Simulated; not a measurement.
# Bi2B2Br2S4, r2SCAN: a self-consistent calculation at fixed positions

Program: an electronic-structure code (development build), plane waves with its own PAW datasets. The cell is a known structure type with other elements put in, at an estimated volume. It was generated, and needn't be a real material.

## Input

Lengths are in Å, energies in eV and positions fractional. Keys for the starting density, mixing and convergence are left out.

```yaml
crystal:
  lattice:
    - [0.0, 3.878735, 0.0]
    - [6.272973, -1.939367, 0.0]
    - [0.173025, 0.0, -9.264037]
  atoms:
    - { symbol: Bi, position: [0.28313, 0.56626, 0.30409] }
    - { symbol: Bi, position: [0.71687, 0.43374, 0.69591] }
    - { symbol: B, position: [0.0, 0.0, 0.5] }
    - { symbol: B, position: [0.0, 0.0, 0.0] }
    - { symbol: Br, position: [0.63792, 0.27584, 0.0724] }
    - { symbol: Br, position: [0.36208, 0.72416, 0.9276] }
    - { symbol: S, position: [0.9196, 0.8392, 0.2559] }
    - { symbol: S, position: [0.0804, 0.1608, 0.7441] }
    - { symbol: S, position: [0.3567, 0.7134, 0.5534] }
    - { symbol: S, position: [0.6433, 0.2866, 0.4466] }
kpoints:
  mp_grid: { grid: [5, 3, 2], shift: [0.5, 0.0, 0.0] }
magnetization:
  spin_polarized: false
scf:
  occupations: { method: gaussian, width: 0.1128 }
  lower_state_search: "off"
hamiltonian:
  pseudopotentials: { kind: paw }
  xc: r2scan
basis:
  ecutwfc: 500
```

## Result

- Free energy: -34340.0908 eV per cell, -3434.0091 eV per atom (its zero depends on the PAW datasets)
- Energy extrapolated to zero smearing: -34340.0688 eV per cell
- Valence electrons: 74
- k-points at the start of the run: 16
- Spin: not polarised

Electrons near each atom are the smooth valence density's integral over a sphere (radii in Å: Bi 1.40, B 1.15, Br 1.40, S 1.32). The spheres may overlap, only waves up to 11 Å⁻¹ are summed, and the values aren't ionic charges.

| Atom | Electrons |
|---|---|
| Bi 1 | 12.75 |
| Bi 2 | 12.75 |
| B 3 | 1.92 |
| B 4 | 1.91 |
| Br 5 | 6.01 |
| Br 6 | 6.01 |
| S 7 | 5.24 |
| S 8 | 5.24 |
| S 9 | 5.29 |
| S 10 | 5.29 |

Long-wave Fourier components of the smooth valence density, as its integral over the cell times exp(-iG·r), in electrons:

| h k l | d, Å | Re | Im |
|---|---|---|---|
| 0 0 1 | 9.264 | -8.46 | 0.00 |
| 0 1 0 | 6.272 | -16.9 | 0.00 |
| 0 1 1 | 5.239 | 16.4 | 0.00 |
| 0 1 -1 | 5.149 | -1.69 | 0.00 |
| 0 0 2 | 4.632 | -8.92 | 0.00 |
| 0 1 2 | 3.760 | 3.66 | 0.00 |
| 1 0 0 | 3.706 | -4.18 | 0.00 |
| 1 -1 0 | 3.706 | -4.18 | 0.00 |
| 0 1 -2 | 3.693 | 17.9 | 0.00 |
| 1 -1 -1 | 3.447 | -8.74 | 0.00 |
| 1 0 1 | 3.447 | -8.74 | 0.00 |
| 1 0 -1 | 3.434 | 9.92 | 0.00 |
| 1 -1 1 | 3.434 | 9.93 | 0.00 |
| 0 2 0 | 3.136 | 0.18 | 0.00 |

This state isn't known to be the ground state.
